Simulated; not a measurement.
# Ge2Ba2Tl2, PBE: a self-consistent calculation at fixed positions

Program: an electronic-structure code (development build), plane waves with its own PAW datasets. The cell is a known structure type with other elements put in, at an estimated volume. It was generated, and needn't be a real material.

## Input

Lengths are in Å, energies in eV and positions fractional. Keys for the starting density, mixing and convergence are left out.

```yaml
crystal:
  lattice:
    - [4.816686, 0.0, 0.0]
    - [-2.408343, 4.171377, 0.0]
    - [0.0, 0.0, 10.434171]
  atoms:
    - { symbol: Ge, position: [0.3333, 0.6667, 0.25] }
    - { symbol: Ge, position: [0.6666, 0.3333, 0.75] }
    - { symbol: Ba, position: [0.0, 0.0, 0.0] }
    - { symbol: Ba, position: [0.0, 0.0, 0.5] }
    - { symbol: Tl, position: [0.3333, 0.6667, 0.75] }
    - { symbol: Tl, position: [0.6666, 0.3333, 0.25] }
kpoints:
  mp_grid: { grid: [4, 4, 2], shift: [0.0, 0.0, 0.0] }
magnetization:
  spin_polarized: false
scf:
  occupations: { method: gaussian, width: 0.0475 }
  lower_state_search: "off"
hamiltonian:
  pseudopotentials: { kind: paw }
  xc: pbe
basis:
  ecutwfc: 420
```

## Result

- Free energy: -43379.3092 eV per cell, -7229.8849 eV per atom (its zero depends on the PAW datasets)
- Energy extrapolated to zero smearing: -43379.2999 eV per cell
- Valence electrons: 74
- k-points at the start of the run: 14
- Spin: not polarised

Electrons near each atom are the smooth valence density's integral over a sphere (radii in Å: Ge 1.40, Ba 1.40, Tl 1.40). The spheres may overlap, only waves up to 11 Å⁻¹ are summed, and the values aren't ionic charges.

| Atom | Electrons |
|---|---|
| Ge 1 | 12.80 |
| Ge 2 | 12.80 |
| Ba 3 | 7.36 |
| Ba 4 | 7.36 |
| Tl 5 | 11.35 |
| Tl 6 | 11.35 |

Long-wave Fourier components of the smooth valence density, as its integral over the cell times exp(-iG·r), in electrons:

| h k l | d, Å | Re | Im |
|---|---|---|---|
| 0 0 2 | 5.217 | -31.7 | 0.00 |
| 0 1 0 | 4.171 | -9.79 | 0.00 |
| 1 0 0 | 4.171 | -9.80 | -0.01 |
| 1 -1 0 | 4.171 | -9.80 | -0.01 |
| 0 1 1 | 3.873 | 4.01 | 0.00 |
| 0 1 -1 | 3.873 | -4.01 | 0.00 |
| 1 0 1 | 3.873 | -4.01 | 0.00 |
| 1 0 -1 | 3.873 | 4.01 | 0.00 |
| 1 -1 1 | 3.873 | 4.01 | 0.00 |
| 1 -1 -1 | 3.873 | -4.01 | 0.00 |
| 0 1 2 | 3.258 | 25.4 | 0.00 |
| 0 1 -2 | 3.258 | 25.4 | 0.00 |
| 1 0 2 | 3.258 | 25.4 | 0.01 |
| 1 0 -2 | 3.258 | 25.4 | 0.01 |

This state isn't known to be the ground state.
